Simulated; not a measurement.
# Bi4Ca2As4Se, LDA: a self-consistent calculation at fixed positions

Program: an electronic-structure code (development build), plane waves with its own PAW datasets. The cell is a crystal's, with a point defect. It was generated, and needn't be a real material.

## Input

Lengths are in Å, energies in eV and positions fractional. Keys for the starting density, mixing and convergence are left out.

```yaml
crystal:
  lattice:
    - [2.342251, 3.885142, -0.062657]
    - [-2.178707, 3.790719, 0.004698]
    - [-0.288898, -0.143529, 18.848474]
  atoms:
    - { symbol: Bi, position: [0.39758, 0.286161, 0.176597] }
    - { symbol: Bi, position: [0.633391, 0.751556, 0.671274] }
    - { symbol: Bi, position: [0.326921, 0.366208, 0.327339] }
    - { symbol: Bi, position: [0.688987, 0.626675, 0.819815] }
    - { symbol: Ca, position: [0.008483, 0.056661, 0.011148] }
    - { symbol: Ca, position: [0.99566, 0.035969, 0.482318] }
    - { symbol: As, position: [0.319788, 0.325115, 0.613649] }
    - { symbol: As, position: [0.689975, 0.651569, 0.118138] }
    - { symbol: As, position: [0.292564, 0.406354, 0.875353] }
    - { symbol: As, position: [0.656697, 0.601368, 0.406538] }
    - { symbol: Se, position: [0.859011, 0.177683, 0.252131] }
kpoints:
  mp_grid: { grid: [5, 5, 1], shift: [0.0, 0.0, 0.0] }
magnetization:
  spin_polarized: false
scf:
  occupations: { method: fermi_dirac }
  lower_state_search: "off"
hamiltonian:
  pseudopotentials: { kind: paw }
  xc: lda
basis:
  ecutwfc: 420
```

## Result

- Free energy: -76365.2149 eV per cell, -6942.2923 eV per atom (its zero depends on the PAW datasets)
- Energy extrapolated to zero smearing: -76365.1507 eV per cell
- Valence electrons: 156
- k-points at the start of the run: 13
- Spin: not polarised

Electrons near each atom are the smooth valence density's integral over a sphere (radii in Å: Bi 1.40, Ca 1.40, As 1.40, Se 1.40). The spheres may overlap, only waves up to 11 Å⁻¹ are summed, and the values aren't ionic charges.

| Atom | Electrons |
|---|---|
| Bi 1 | 13.08 |
| Bi 2 | 12.95 |
| Bi 3 | 12.91 |
| Bi 4 | 12.94 |
| Ca 5 | 8.28 |
| Ca 6 | 8.45 |
| As 7 | 14.05 |
| As 8 | 14.09 |
| As 9 | 14.01 |
| As 10 | 14.15 |
| Se 11 | 15.34 |

Long-wave Fourier components of the smooth valence density, as its integral over the cell times exp(-iG·r), in electrons:

| h k l | d, Å | Re | Im |
|---|---|---|---|
| 0 0 1 | 18.841 | -3.37 | -15.6 |
| 0 0 2 | 9.420 | -21.1 | -0.26 |
| 0 0 3 | 6.280 | -6.57 | 6.39 |
| 0 0 4 | 4.710 | -32.1 | 3.45 |
| 1 0 0 | 3.965 | -20.7 | 10.3 |
| 1 0 -1 | 3.906 | -5.53 | 7.23 |
| 1 0 1 | 3.854 | 13.2 | -5.14 |
| 1 1 0 | 3.835 | -11.7 | -5.45 |
| 0 1 0 | 3.822 | -28.4 | -15.3 |
| 1 1 -1 | 3.768 | -0.33 | 20.3 |
| 0 0 5 | 3.768 | 6.21 | -26.7 |
| 0 1 1 | 3.760 | -20.9 | -4.12 |
| 1 1 1 | 3.748 | -0.48 | -18.1 |
| 0 1 -1 | 3.733 | 18.4 | 6.81 |

This state isn't known to be the ground state.
